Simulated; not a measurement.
# Mn9FeSi6, a composed functional: a self-consistent calculation at fixed positions

Program: an electronic-structure code (development build), plane waves with its own PAW datasets. The cell is a crystal's, with a point defect. It was generated, and needn't be a real material.

## Input

Lengths are in Å, energies in eV and positions fractional. Keys for the starting density, mixing and convergence are left out.

```yaml
crystal:
  lattice:
    - [3.304723, 5.811819, -0.150716]
    - [-3.544809, 5.950432, -0.035419]
    - [-0.080263, -0.074811, 4.677172]
  atoms:
    - { symbol: Mn, position: [0.323032, 0.344497, 0.003725] }
    - { symbol: Mn, position: [0.662238, 0.67609, 0.514494] }
    - { symbol: Mn, position: [0.670257, 0.678026, 0.995781] }
    - { symbol: Mn, position: [0.343905, 0.331776, 0.498966] }
    - { symbol: Mn, position: [0.227081, 0.00697, 0.75547] }
    - { symbol: Mn, position: [0.005621, 0.228052, 0.259079] }
    - { symbol: Mn, position: [0.761864, 0.238145, 0.742448] }
    - { symbol: Mn, position: [0.77208, 0.999505, 0.259519] }
    - { symbol: Fe, position: [0.011951, 0.76372, 0.755169] }
    - { symbol: Mn, position: [0.236673, 0.771471, 0.258973] }
    - { symbol: Si, position: [0.590358, 0.005637, 0.739921] }
    - { symbol: Si, position: [0.996678, 0.59819, 0.247295] }
    - { symbol: Si, position: [0.404147, 0.588892, 0.758268] }
    - { symbol: Si, position: [0.388325, 0.999927, 0.230602] }
    - { symbol: Si, position: [0.001344, 0.40003, 0.754393] }
    - { symbol: Si, position: [0.59682, 0.405759, 0.23838] }
kpoints:
  mp_grid: { grid: [3, 3, 4], shift: [0.5, 0.5, 0.0] }
magnetization:
  spin_polarized: false
scf:
  occupations: { method: fermi_dirac, width: 0.1352 }
  lower_state_search: "off"
hamiltonian:
  pseudopotentials: { kind: paw }
  xc:
    exchange: { pbe: { weight: 1.0, kappa: 1.211, mu: 0.1805 } }
    correlation: { pbe: { weight: 1.0, beta: 0.0578 } }
basis:
  ecutwfc: 420
```

## Result

- Free energy: -43267.4099 eV per cell, -2704.2131 eV per atom (its zero depends on the PAW datasets)
- Energy extrapolated to zero smearing: -43266.7650 eV per cell
- Valence electrons: 175
- k-points at the start of the run: 19
- Spin: not polarised

Electrons near each atom are the smooth valence density's integral over a sphere (radii in Å: Mn 1.40, Fe 1.40, Si 1.40). The spheres may overlap, only waves up to 11 Å⁻¹ are summed, and the values aren't ionic charges.

| Atom | Electrons |
|---|---|
| Mn 1 | 15.48 |
| Mn 2 | 15.35 |
| Mn 3 | 15.44 |
| Mn 4 | 15.40 |
| Mn 5 | 14.80 |
| Mn 6 | 14.84 |
| Mn 7 | 14.81 |
| Mn 8 | 14.67 |
| Fe 9 | 15.88 |
| Mn 10 | 14.82 |
| Si 11 | 4.07 |
| Si 12 | 4.08 |
| Si 13 | 4.14 |
| Si 14 | 4.14 |
| Si 15 | 4.10 |
| Si 16 | 4.05 |

Long-wave Fourier components of the smooth valence density, as its integral over the cell times exp(-iG·r), in electrons:

| h k l | d, Å | Re | Im |
|---|---|---|---|
| 0 1 0 | 6.022 | 3.01 | 1.52 |
| 1 1 0 | 5.875 | 2.65 | 1.26 |
| 1 0 0 | 5.809 | 3.29 | -1.81 |
| 0 0 1 | 4.673 | -1.33 | 2.21 |
| 1 0 -1 | 3.726 | 2.42 | -1.90 |
| 1 1 -1 | 3.717 | -2.01 | 0.07 |
| 0 1 1 | 3.717 | -3.13 | -0.14 |
| 0 1 -1 | 3.667 | 0.47 | 3.19 |
| 1 1 1 | 3.600 | -2.70 | -0.31 |
| 1 0 1 | 3.562 | 0.15 | -1.29 |
| 1 2 0 | 3.462 | 23.2 | -4.41 |
| 1 -1 0 | 3.421 | 24.9 | 0.05 |
| 2 1 0 | 3.340 | 23.8 | -1.01 |
| 0 2 0 | 3.011 | -39.3 | 1.54 |

This state isn't known to be the ground state.
